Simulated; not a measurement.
# YBaNi2O5, a composed functional: a self-consistent calculation at fixed positions

Program: an electronic-structure code (development build), plane waves with its own PAW datasets. The cell is a known structure type with other elements put in, then strained and with its atoms displaced. It was generated, and needn't be a real material.

## Input

Lengths are in Å, energies in eV and positions fractional. Keys for the starting density, mixing and convergence are left out.

```yaml
crystal:
  lattice:
    - [3.952515, 0.024566, 0.024558]
    - [0.024475, 3.855539, -0.073206]
    - [0.047271, -0.14144, 7.367011]
  atoms:
    - { symbol: "Y", position: [0.001995, 0.069287, 0.48686] }
    - { symbol: Ba, position: [0.013755, 0.005778, 0.965632] }
    - { symbol: Ni, position: [0.483404, 0.451188, 0.25273] }
    - { symbol: Ni, position: [0.523589, 0.459361, 0.721447] }
    - { symbol: O, position: [0.496439, 0.507068, 0.995354] }
    - { symbol: O, position: [0.524537, 0.975456, 0.321256] }
    - { symbol: O, position: [0.53633, 0.985427, 0.69571] }
    - { symbol: O, position: [0.019877, 0.446153, 0.283927] }
    - { symbol: O, position: [0.955869, 0.461082, 0.717395] }
kpoints:
  mp_grid: { grid: [3, 3, 2], shift: [0, 0, 0] }
magnetization:
  spin_polarized: false
scf:
  occupations: { method: fermi_dirac, width: 0.0174 }
hamiltonian:
  pseudopotentials: { kind: paw }
  xc:
    exchange: pbe
    correlation: pbe
    exx: { coeff: 0.474, omega: 0.111 }
total_charge: 2
basis:
  ecutwfc: 420
```

## Result

The hybrid ran on the mesh above. Its free energy and density were then corrected to a 5×5×3 mesh, by adding the change that a PBE run showed between the two meshes.

- Free energy: -24344.1090 eV per cell, -2704.9010 eV per atom (its zero depends on the PAW datasets)
- Valence electrons: 85
- k-points at the start of the run: 10
- Spin: not polarised

Electrons near each atom are the smooth valence density's integral over a sphere (radii in Å: Y 1.40, Ba 1.40, Ni 1.38, O 0.95). The spheres may overlap, only waves up to 11 Å⁻¹ are summed, and the values aren't ionic charges.

| Atom | Electrons |
|---|---|
| Y 1 | 8.84 |
| Ba 2 | 7.33 |
| Ni 3 | 17.78 |
| Ni 4 | 18.20 |
| O 5 | 5.51 |
| O 6 | 5.61 |
| O 7 | 5.64 |
| O 8 | 5.70 |
| O 9 | 5.76 |

Long-wave Fourier components of the smooth valence density, as its integral over the cell times exp(-iG·r), in electrons:

| h k l | d, Å | Re | Im |
|---|---|---|---|
| 0 0 1 | 7.362 | -5.64 | 1.11 |
| 1 0 0 | 3.952 | -22.3 | 2.76 |
| 0 1 0 | 3.853 | -21.7 | -12.6 |
| 0 0 2 | 3.681 | -28.5 | -0.39 |
| 1 0 1 | 3.501 | -8.03 | -1.28 |
| 0 1 -1 | 3.469 | -4.08 | 3.02 |
| 1 0 -1 | 3.463 | 3.60 | -1.93 |
| 0 1 1 | 3.361 | -6.22 | 3.79 |
| 1 1 0 | 2.777 | 19.5 | 1.50 |
| 1 -1 0 | 2.741 | 19.4 | -1.19 |
| 0 1 -2 | 2.714 | 28.4 | 0.43 |
| 1 0 2 | 2.711 | 27.1 | 2.59 |
| 1 0 -2 | 2.676 | 23.5 | -7.55 |
| 1 1 -1 | 2.614 | 0.55 | 0.17 |

This state isn't known to be the ground state.
